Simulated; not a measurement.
# LuO6RuK2, r2SCAN: a self-consistent calculation at fixed positions

Program: an electronic-structure code (development build), plane waves with its own PAW datasets. The cell is a known structure type with other elements put in, then strained and with its atoms displaced. It was generated, and needn't be a real material.

## Input

Lengths are in Å, energies in eV and positions fractional. Keys for the starting density, mixing and convergence are left out.

```yaml
crystal:
  lattice:
    - [-0.128854, 4.039267, 3.997259]
    - [4.114595, -0.068083, 3.936488]
    - [4.172727, 4.036628, -0.126215]
  atoms:
    - { symbol: Lu, position: [0.006374, 0.019049, 0.970753] }
    - { symbol: O, position: [0.758767, 0.248602, 0.267673] }
    - { symbol: O, position: [0.241246, 0.730178, 0.266795] }
    - { symbol: O, position: [0.250069, 0.725859, 0.736606] }
    - { symbol: O, position: [0.734808, 0.27605, 0.768365] }
    - { symbol: O, position: [0.241847, 0.276453, 0.767957] }
    - { symbol: O, position: [0.733502, 0.748085, 0.258682] }
    - { symbol: Ru, position: [0.496798, 0.498958, 0.521942] }
    - { symbol: K, position: [0.253463, 0.284139, 0.235822] }
    - { symbol: K, position: [0.764486, 0.742937, 0.735797] }
kpoints:
  mp_grid: { grid: [4, 4, 4], shift: [0.0, 0.5, 0.0] }
magnetization:
  spin_polarized: false
scf:
  occupations: { method: fermi_dirac }
  lower_state_search: "off"
hamiltonian:
  pseudopotentials: { kind: paw }
  xc: r2scan
basis:
  ecutwfc: 500
```

## Result

- Free energy: -27132.7992 eV per cell, -2713.2799 eV per atom (its zero depends on the PAW datasets)
- Energy extrapolated to zero smearing: -27132.7156 eV per cell
- Valence electrons: 95
- k-points at the start of the run: 32
- Spin: not polarised

Electrons near each atom are the smooth valence density's integral over a sphere (radii in Å: Lu 1.40, O 0.95, Ru 1.40, K 1.40). The spheres may overlap, only waves up to 11 Å⁻¹ are summed, and the values aren't ionic charges.

| Atom | Electrons |
|---|---|
| Lu 1 | 23.52 |
| O 2 | 5.56 |
| O 3 | 5.60 |
| O 4 | 5.68 |
| O 5 | 5.73 |
| O 6 | 5.73 |
| O 7 | 5.61 |
| Ru 8 | 15.54 |
| K 9 | 7.89 |
| K 10 | 7.89 |

Long-wave Fourier components of the smooth valence density, as its integral over the cell times exp(-iG·r), in electrons:

| h k l | d, Å | Re | Im |
|---|---|---|---|
| 1 0 0 | 4.806 | 8.71 | -1.14 |
| 0 0 1 | 4.805 | 7.53 | 5.45 |
| 0 1 0 | 4.716 | 3.24 | -2.41 |
| 1 1 1 | 4.612 | 7.53 | 1.68 |
| 0 1 1 | 4.204 | 29.2 | -4.04 |
| 1 0 1 | 4.071 | 28.6 | 0.94 |
| 1 1 0 | 4.027 | 28.8 | 0.04 |
| 1 0 -1 | 2.977 | 26.8 | -3.48 |
| 1 -1 0 | 2.951 | 27.1 | 3.26 |
| 1 1 2 | 2.899 | 26.5 | 1.42 |
| 0 1 -1 | 2.887 | 25.7 | -5.46 |
| 1 2 1 | 2.844 | 26.4 | -4.07 |
| 2 1 1 | 2.839 | 26.2 | -2.14 |
| 1 -1 -1 | 2.559 | 6.77 | -2.96 |

This state isn't known to be the ground state.
